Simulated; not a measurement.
# Gd2Mg4, ωPBEh: a self-consistent calculation at fixed positions

Program: an electronic-structure code (development build), plane waves with its own PAW datasets. The cell matches entry 1522432 of the Crystallography Open Database, at 0.974 times its volume per atom.

## Input

Lengths are in Å, energies in eV and positions fractional. Keys for the starting density, mixing and convergence are left out.

```yaml
crystal:
  lattice:
    - [0.0, 4.24950692, 4.24950692]
    - [4.24950692, 0.0, 4.24950692]
    - [4.24950692, 4.24950692, 0.0]
  atoms:
    - { symbol: Gd, position: [0.0, 0.0, 0.0], spin: 7.0 }
    - { symbol: Gd, position: [0.25, 0.25, 0.25], spin: 7.0 }
    - { symbol: Mg, position: [0.625, 0.625, 0.625] }
    - { symbol: Mg, position: [0.125, 0.625, 0.625] }
    - { symbol: Mg, position: [0.625, 0.625, 0.125] }
    - { symbol: Mg, position: [0.625, 0.125, 0.625] }
kpoints:
  mp_grid: { grid: [2, 2, 2], shift: [0, 0, 0] }
magnetization:
  spin_polarized: true
scf:
  occupations: { method: fermi_dirac }
hamiltonian:
  pseudopotentials: { kind: paw }
  xc: wpbeh
basis:
  ecutwfc: 420
```

## Result

The hybrid ran on the mesh above. Its free energy and density were then corrected to a 4×4×4 mesh, by adding the change that a PBE run showed between the two meshes.

- Free energy: -26355.5352 eV per cell, -4392.5892 eV per atom (its zero depends on the PAW datasets)
- Valence electrons: 76
- k-points at the start of the run: 3
- Spin: collinear
- Total spin moment of the cell: about 16.4 μB

Electrons near each atom are the smooth valence density's integral over a sphere (radii in Å: Gd 1.40, Mg 1.40). The spheres may overlap, only waves up to 11 Å⁻¹ are summed, and the values aren't ionic charges. The spin moments are the program's own, from other spheres that don't overlap.

| Atom | Electrons | Spin moment, μB |
|---|---|---|
| Gd 1 | 15.58 | 7.46 |
| Gd 2 | 15.58 | 7.46 |
| Mg 3 | 8.96 | 0.02 |
| Mg 4 | 8.96 | 0.02 |
| Mg 5 | 8.96 | 0.02 |
| Mg 6 | 8.96 | 0.02 |

Long-wave Fourier components of the smooth valence density, as its integral over the cell times exp(-iG·r), in electrons:

| h k l | d, Å | Re | Im |
|---|---|---|---|
| 0 0 1 | 4.907 | 2.06 | -2.06 |
| 0 1 0 | 4.907 | 2.06 | -2.06 |
| 1 0 0 | 4.907 | 2.06 | -2.06 |
| 1 1 1 | 4.907 | 2.06 | 2.06 |
| 0 1 -1 | 3.005 | 20.6 | 0.00 |
| 1 0 -1 | 3.005 | 20.6 | 0.00 |
| 1 1 2 | 3.005 | 20.6 | 0.00 |
| 1 -1 0 | 3.005 | 20.6 | 0.00 |
| 1 2 1 | 3.005 | 20.6 | 0.00 |
| 2 1 1 | 3.005 | 20.6 | 0.00 |
| 0 1 2 | 2.562 | 18.2 | 18.2 |
| 0 2 1 | 2.562 | 18.2 | 18.2 |
| 1 0 2 | 2.562 | 18.2 | 18.2 |
| 1 1 -1 | 2.562 | 18.2 | -18.2 |

This state isn't known to be the ground state.
